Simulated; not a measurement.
# Sb4Ta4Ir4, PBE: a self-consistent calculation at fixed positions

Program: an electronic-structure code (development build), plane waves with its own PAW datasets. The cell is disordered. It was generated, and needn't be a real material.

## Input

Lengths are in Å, energies in eV and positions fractional. Keys for the starting density, mixing and convergence are left out.

```yaml
crystal:
  lattice:
    - [5.740941, 1.161605, 0.989302]
    - [-1.686291, 7.029682, 0.920064]
    - [-1.297867, 0.825296, 5.961957]
  atoms:
    - { symbol: Sb, position: [0.210835, 0.568712, 0.661393] }
    - { symbol: Sb, position: [0.862672, 0.383056, 0.544409] }
    - { symbol: Sb, position: [0.353125, 0.423006, 0.085071] }
    - { symbol: Sb, position: [0.115766, 0.135624, 0.94084] }
    - { symbol: Ta, position: [0.280652, 0.769036, 0.197043] }
    - { symbol: Ta, position: [0.820967, 0.406647, 0.021437] }
    - { symbol: Ta, position: [0.582477, 0.080884, 0.900213] }
    - { symbol: Ta, position: [0.936742, 0.819679, 0.815713] }
    - { symbol: Ir, position: [0.957754, 0.076872, 0.371574] }
    - { symbol: Ir, position: [0.290397, 0.260302, 0.526019] }
    - { symbol: Ir, position: [0.756897, 0.733519, 0.271476] }
    - { symbol: Ir, position: [0.511532, 0.875533, 0.554316] }
kpoints:
  mp_grid: { grid: [3, 3, 3], shift: [0.0, 0.0, 0.5] }
magnetization:
  spin_polarized: false
scf:
  occupations: { method: fermi_dirac }
  lower_state_search: "off"
hamiltonian:
  pseudopotentials: { kind: paw }
  xc: pbe
basis:
  ecutwfc: 420
```

## Result

- Free energy: -113400.4364 eV per cell, -9450.0364 eV per atom (its zero depends on the PAW datasets)
- Energy extrapolated to zero smearing: -113400.2315 eV per cell
- Valence electrons: 180
- k-points at the start of the run: 14
- Spin: not polarised

Electrons near each atom are the smooth valence density's integral over a sphere (radii in Å: Sb 1.40, Ta 1.40, Ir 1.40). The spheres may overlap, only waves up to 11 Å⁻¹ are summed, and the values aren't ionic charges.

| Atom | Electrons |
|---|---|
| Sb 1 | 13.44 |
| Sb 2 | 13.27 |
| Sb 3 | 13.36 |
| Sb 4 | 13.48 |
| Ta 5 | 11.03 |
| Ta 6 | 11.06 |
| Ta 7 | 10.96 |
| Ta 8 | 11.05 |
| Ir 9 | 15.83 |
| Ir 10 | 16.03 |
| Ir 11 | 15.79 |
| Ir 12 | 15.68 |

Long-wave Fourier components of the smooth valence density, as its integral over the cell times exp(-iG·r), in electrons:

| h k l | d, Å | Re | Im |
|---|---|---|---|
| 0 1 0 | 6.951 | 3.47 | -6.24 |
| 1 0 0 | 5.939 | 12.7 | -7.35 |
| 0 0 1 | 5.872 | -9.64 | -0.89 |
| 0 1 1 | 5.346 | 6.50 | -2.42 |
| 1 -1 0 | 4.537 | 10.8 | 18.2 |
| 1 1 0 | 4.494 | -13.0 | -3.35 |
| 1 0 -1 | 4.202 | -8.34 | -0.04 |
| 1 0 1 | 4.150 | 9.37 | 0.96 |
| 1 -1 -1 | 4.011 | 3.64 | 2.94 |
| 0 1 -1 | 3.940 | -11.2 | -3.79 |
| 1 1 1 | 3.937 | 1.30 | -1.12 |
| 0 2 1 | 3.484 | 8.39 | 3.16 |
| 0 2 0 | 3.475 | -9.40 | 9.92 |
| 1 1 -1 | 3.288 | 23.3 | 17.6 |

This state isn't known to be the ground state.
